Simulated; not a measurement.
# Bi4La2Au2, PBE: a self-consistent calculation at fixed positions

Program: an electronic-structure code (development build), plane waves with its own PAW datasets. The cell is strained, with displaced atoms. It was generated, and needn't be a real material.

## Input

Lengths are in Å, energies in eV and positions fractional. Keys for the starting density, mixing and convergence are left out.

```yaml
crystal:
  lattice:
    - [4.542314, -0.095769, 0.06758]
    - [-0.095769, 4.659831, 0.096725]
    - [0.145248, 0.207887, 9.811603]
  atoms:
    - { symbol: Bi, position: [0.227609, 0.238226, 0.818071] }
    - { symbol: Bi, position: [0.735978, 0.755005, 0.179847] }
    - { symbol: La, position: [0.752064, 0.727462, 0.733082] }
    - { symbol: La, position: [0.25513, 0.242637, 0.24365] }
    - { symbol: Bi, position: [0.742437, 0.280076, 0.495209] }
    - { symbol: Bi, position: [0.23283, 0.731951, 0.490824] }
    - { symbol: Au, position: [0.752979, 0.209295, 0.998695] }
    - { symbol: Au, position: [0.259492, 0.738223, 0.001992] }
kpoints:
  mp_grid: { grid: [4, 4, 2], shift: [0.0, 0.0, 0.5] }
magnetization:
  spin_polarized: false
scf:
  occupations: { method: gaussian, width: 0.2178 }
  lower_state_search: "off"
hamiltonian:
  pseudopotentials: { kind: paw }
  xc: pbe
basis:
  ecutwfc: 420
```

## Result

- Free energy: -88389.2165 eV per cell, -11048.6521 eV per atom (its zero depends on the PAW datasets)
- Energy extrapolated to zero smearing: -88389.1693 eV per cell
- Valence electrons: 120
- k-points at the start of the run: 16
- Spin: not polarised

Electrons near each atom are the smooth valence density's integral over a sphere (radii in Å: Bi 1.40, La 1.40, Au 1.40). The spheres may overlap, only waves up to 11 Å⁻¹ are summed, and the values aren't ionic charges.

| Atom | Electrons |
|---|---|
| Bi 1 | 12.97 |
| Bi 2 | 13.00 |
| La 3 | 8.27 |
| La 4 | 8.28 |
| Bi 5 | 12.96 |
| Bi 6 | 12.97 |
| Au 7 | 17.92 |
| Au 8 | 17.89 |

Long-wave Fourier components of the smooth valence density, as its integral over the cell times exp(-iG·r), in electrons:

| h k l | d, Å | Re | Im |
|---|---|---|---|
| 0 0 1 | 9.802 | 19.4 | -1.28 |
| 0 0 2 | 4.901 | 25.2 | -0.43 |
| 0 1 0 | 4.654 | -0.11 | 0.53 |
| 1 0 0 | 4.538 | 0.49 | 0.13 |
| 0 1 1 | 4.275 | 13.7 | -1.08 |
| 1 0 1 | 4.167 | 4.87 | 1.62 |
| 0 1 -1 | 4.136 | -0.96 | 0.16 |
| 1 0 -1 | 4.070 | -6.95 | -3.17 |
| 0 1 2 | 3.449 | 13.9 | 1.08 |
| 1 0 2 | 3.382 | 13.8 | 1.98 |
| 1 -1 0 | 3.320 | -15.5 | 3.67 |
| 0 1 -2 | 3.305 | -14.4 | 0.44 |
| 1 0 -2 | 3.279 | -13.8 | -1.24 |
| 0 0 3 | 3.267 | -7.57 | -2.55 |

This state isn't known to be the ground state.
